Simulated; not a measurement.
# SiRb2I6, PBE: a self-consistent calculation at fixed positions

Program: an electronic-structure code (development build), plane waves with its own PAW datasets. The cell is a known structure type with other elements put in, then strained and with its atoms displaced. It was generated, and needn't be a real material.

## Input

Lengths are in Å, energies in eV and positions fractional. Keys for the starting density, mixing and convergence are left out.

```yaml
crystal:
  lattice:
    - [-0.00084, 5.749961, 5.755987]
    - [5.706491, 0.016891, 5.738255]
    - [5.730743, 5.756482, -0.007361]
  atoms:
    - { symbol: Si, position: [0.029723, 0.972009, 0.009022] }
    - { symbol: Rb, position: [0.2667, 0.221466, 0.245974] }
    - { symbol: Rb, position: [0.759516, 0.758106, 0.748149] }
    - { symbol: I, position: [0.749906, 0.262661, 0.237622] }
    - { symbol: I, position: [0.215398, 0.75106, 0.246852] }
    - { symbol: I, position: [0.281494, 0.737925, 0.754396] }
    - { symbol: I, position: [0.728087, 0.270955, 0.797155] }
    - { symbol: I, position: [0.273149, 0.235123, 0.746572] }
    - { symbol: I, position: [0.748115, 0.766138, 0.232027] }
kpoints:
  mp_grid: { grid: [3, 3, 3], shift: [0.0, 0.0, 0.5] }
magnetization:
  spin_polarized: false
scf:
  occupations: { method: fermi_dirac }
  lower_state_search: "off"
hamiltonian:
  pseudopotentials: { kind: paw }
  xc: pbe
basis:
  ecutwfc: 420
```

## Result

- Free energy: -52254.2156 eV per cell, -5806.0240 eV per atom (its zero depends on the PAW datasets)
- Energy extrapolated to zero smearing: -52254.1695 eV per cell
- Valence electrons: 124
- k-points at the start of the run: 14
- Spin: not polarised

Electrons near each atom are the smooth valence density's integral over a sphere (radii in Å: Si 1.40, Rb 1.40, I 1.40). The spheres may overlap, only waves up to 11 Å⁻¹ are summed, and the values aren't ionic charges.

| Atom | Electrons |
|---|---|
| Si 1 | 2.97 |
| Rb 2 | 7.43 |
| Rb 3 | 7.43 |
| I 4 | 15.05 |
| I 5 | 15.14 |
| I 6 | 15.06 |
| I 7 | 15.04 |
| I 8 | 15.05 |
| I 9 | 15.07 |

Long-wave Fourier components of the smooth valence density, as its integral over the cell times exp(-iG·r), in electrons:

| h k l | d, Å | Re | Im |
|---|---|---|---|
| 0 0 1 | 6.641 | 10.8 | -0.64 |
| 1 0 0 | 6.630 | -1.59 | 0.30 |
| 1 1 1 | 6.629 | 10.7 | -0.56 |
| 0 1 0 | 6.603 | 3.31 | 0.59 |
| 1 1 0 | 5.751 | 17.4 | 2.47 |
| 1 0 1 | 5.745 | 17.8 | -2.99 |
| 0 1 1 | 5.719 | 16.5 | -5.48 |
| 2 1 1 | 4.068 | -11.5 | -7.43 |
| 1 0 -1 | 4.064 | -13.3 | 12.8 |
| 1 1 2 | 4.061 | -9.60 | 6.66 |
| 0 1 -1 | 4.061 | -12.0 | 0.33 |
| 1 2 1 | 4.046 | -13.8 | 0.70 |
| 1 -1 0 | 4.045 | -11.7 | -7.59 |
| 2 1 0 | 3.470 | 2.45 | 1.07 |

This state isn't known to be the ground state.
